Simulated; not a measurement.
# Hg4Sr4Ca4, r2SCAN: a self-consistent calculation at fixed positions

Program: an electronic-structure code (development build), plane waves with its own PAW datasets. The cell is a known structure type with other elements put in, at an estimated volume, with no exact symmetry. It was generated, and needn't be a real material.

## Input

Lengths are in Å, energies in eV and positions fractional. Keys for the starting density, mixing and convergence are left out.

```yaml
crystal:
  lattice:
    - [8.33664899, -0.00504296, 0.00071115]
    - [-0.00307589, 5.06450158, -0.02593608]
    - [0.00081462, -0.04868367, 9.48656114]
  atoms:
    - { symbol: Hg, position: [0.261616, 0.272746, 0.389023] }
    - { symbol: Hg, position: [0.229417, 0.762238, 0.872922] }
    - { symbol: Hg, position: [0.781228, 0.230775, 0.103267] }
    - { symbol: Hg, position: [0.737991, 0.751862, 0.593997] }
    - { symbol: Sr, position: [0.031066, 0.226857, 0.678138] }
    - { symbol: Sr, position: [0.463522, 0.747259, 0.171581] }
    - { symbol: Sr, position: [0.545528, 0.295268, 0.818805] }
    - { symbol: Sr, position: [0.959946, 0.745514, 0.326793] }
    - { symbol: Ca, position: [0.15238, 0.252131, 0.047614] }
    - { symbol: Ca, position: [0.336891, 0.74038, 0.567924] }
    - { symbol: Ca, position: [0.643459, 0.244209, 0.4181] }
    - { symbol: Ca, position: [0.838756, 0.75906, 0.912854] }
kpoints:
  mp_grid: { grid: [2, 4, 2], shift: [0.0, 0.5, 0.5] }
magnetization:
  spin_polarized: false
scf:
  occupations: { method: fermi_dirac, width: 0.0323 }
  lower_state_search: "off"
hamiltonian:
  pseudopotentials: { kind: paw }
  xc: r2scan
basis:
  ecutwfc: 500
```

## Result

- Free energy: -76822.9952 eV per cell, -6401.9163 eV per atom (its zero depends on the PAW datasets)
- Energy extrapolated to zero smearing: -76822.9710 eV per cell
- Valence electrons: 160
- k-points at the start of the run: 8
- Spin: not polarised

Electrons near each atom are the smooth valence density's integral over a sphere (radii in Å: Hg 1.40, Sr 1.40, Ca 1.40). The spheres may overlap, only waves up to 11 Å⁻¹ are summed, and the values aren't ionic charges.

| Atom | Electrons |
|---|---|
| Hg 1 | 18.64 |
| Hg 2 | 18.67 |
| Hg 3 | 18.65 |
| Hg 4 | 18.66 |
| Sr 5 | 8.00 |
| Sr 6 | 7.97 |
| Sr 7 | 7.98 |
| Sr 8 | 7.98 |
| Ca 9 | 8.40 |
| Ca 10 | 8.42 |
| Ca 11 | 8.40 |
| Ca 12 | 8.42 |

Long-wave Fourier components of the smooth valence density, as its integral over the cell times exp(-iG·r), in electrons:

| h k l | d, Å | Re | Im |
|---|---|---|---|
| 0 0 1 | 9.486 | -1.77 | 2.27 |
| 1 0 0 | 8.337 | 3.14 | 0.41 |
| 1 0 1 | 6.263 | 11.5 | 2.00 |
| 1 0 -1 | 6.262 | 7.63 | -0.76 |
| 0 1 0 | 5.064 | -0.01 | 0.56 |
| 0 0 2 | 4.743 | 15.1 | 4.57 |
| 0 1 -1 | 4.487 | 32.7 | -4.15 |
| 0 1 1 | 4.449 | -26.0 | -2.79 |
| 1 -1 0 | 4.331 | 3.65 | 4.49 |
| 1 1 0 | 4.326 | 3.30 | 2.36 |
| 2 0 0 | 4.168 | -48.2 | 1.07 |
| 1 0 2 | 4.123 | 37.7 | 3.83 |
| 1 0 -2 | 4.122 | -36.6 | 4.34 |
| 1 -1 1 | 3.953 | -23.2 | 1.53 |

This state isn't known to be the ground state.
